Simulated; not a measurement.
# CeCa7S8, r2SCAN: a self-consistent calculation at fixed positions

Program: an electronic-structure code (development build), plane waves with its own PAW datasets. The cell is a crystal's, with a point defect. It was generated, and needn't be a real material.

## Input

Lengths are in Å, energies in eV and positions fractional. Keys for the starting density, mixing and convergence are left out.

```yaml
crystal:
  lattice:
    - [0.0, 5.71387284, 5.71387284]
    - [5.71387284, 0.0, 5.71387284]
    - [5.71387284, 5.71387284, 0.0]
  atoms:
    - { symbol: Ce, position: [0.0, 0.0, 0.0], spin: 1.0 }
    - { symbol: Ca, position: [0.0, 0.0, 0.5] }
    - { symbol: Ca, position: [0.0, 0.5, 0.0] }
    - { symbol: Ca, position: [0.0, 0.5, 0.5] }
    - { symbol: Ca, position: [0.5, 0.0, 0.0] }
    - { symbol: Ca, position: [0.5, 0.0, 0.5] }
    - { symbol: Ca, position: [0.5, 0.5, 0.0] }
    - { symbol: Ca, position: [0.5, 0.5, 0.5] }
    - { symbol: S, position: [0.25, 0.25, 0.25] }
    - { symbol: S, position: [0.25, 0.25, 0.75] }
    - { symbol: S, position: [0.25, 0.75, 0.25] }
    - { symbol: S, position: [0.25, 0.75, 0.75] }
    - { symbol: S, position: [0.75, 0.25, 0.25] }
    - { symbol: S, position: [0.75, 0.25, 0.75] }
    - { symbol: S, position: [0.75, 0.75, 0.25] }
    - { symbol: S, position: [0.75, 0.75, 0.75] }
kpoints:
  mp_grid: { grid: [3, 3, 3], shift: [0.0, 0.0, 0.0] }
magnetization:
  spin_polarized: true
scf:
  occupations: { method: fermi_dirac, width: 0.047 }
hamiltonian:
  pseudopotentials: { kind: paw }
  xc: r2scan
basis:
  ecutwfc: 500
total_charge: 1
```

## Result

- Free energy: -26635.6601 eV per cell, -1664.7288 eV per atom (its zero depends on the PAW datasets)
- Energy extrapolated to zero smearing: -26635.6601 eV per cell
- Valence electrons: 129
- k-points at the start of the run: 4
- Spin: collinear
- Total spin moment of the cell: about 1.0 μB

Electrons near each atom are the smooth valence density's integral over a sphere (radii in Å: Ce 1.40, Ca 1.40, S 1.32). The spheres may overlap, only waves up to 11 Å⁻¹ are summed, and the values aren't ionic charges. The spin moments are the program's own, from other spheres that don't overlap.

| Atom | Electrons | Spin moment, μB |
|---|---|---|
| Ce 1 | 9.26 | 0.99 |
| Ca 2 | 8.40 | 0.00 |
| Ca 3 | 8.40 | 0.00 |
| Ca 4 | 8.40 | 0.00 |
| Ca 5 | 8.40 | 0.00 |
| Ca 6 | 8.40 | 0.00 |
| Ca 7 | 8.40 | 0.00 |
| Ca 8 | 8.40 | 0.00 |
| S 9 | 5.40 | 0.00 |
| S 10 | 5.42 | -0.01 |
| S 11 | 5.42 | -0.01 |
| S 12 | 5.42 | -0.01 |
| S 13 | 5.42 | -0.01 |
| S 14 | 5.42 | -0.01 |
| S 15 | 5.42 | -0.01 |
| S 16 | 5.40 | 0.00 |

Long-wave Fourier components of the smooth valence density, as its integral over the cell times exp(-iG·r), in electrons:

| h k l | d, Å | Re | Im |
|---|---|---|---|
| 0 1 0 | 6.598 | 0.99 | 0.00 |
| 1 0 0 | 6.598 | 0.99 | 0.00 |
| 1 1 1 | 6.598 | 0.99 | 0.00 |
| 0 0 1 | 6.598 | 0.99 | 0.00 |
| 0 1 1 | 5.714 | 0.60 | 0.00 |
| 1 0 1 | 5.714 | 0.60 | 0.00 |
| 1 1 0 | 5.714 | 0.60 | 0.00 |
| 1 2 1 | 4.040 | -0.09 | 0.00 |
| 2 1 1 | 4.040 | -0.09 | 0.00 |
| 0 1 -1 | 4.040 | -0.09 | 0.00 |
| 1 0 -1 | 4.040 | -0.09 | 0.00 |
| 1 1 2 | 4.040 | -0.09 | 0.00 |
| 1 -1 0 | 4.040 | -0.09 | 0.00 |
| 0 1 2 | 3.446 | -0.60 | 0.00 |

This state isn't known to be the ground state. An open f shell has many self-consistent states, and a run often ends in a higher one.
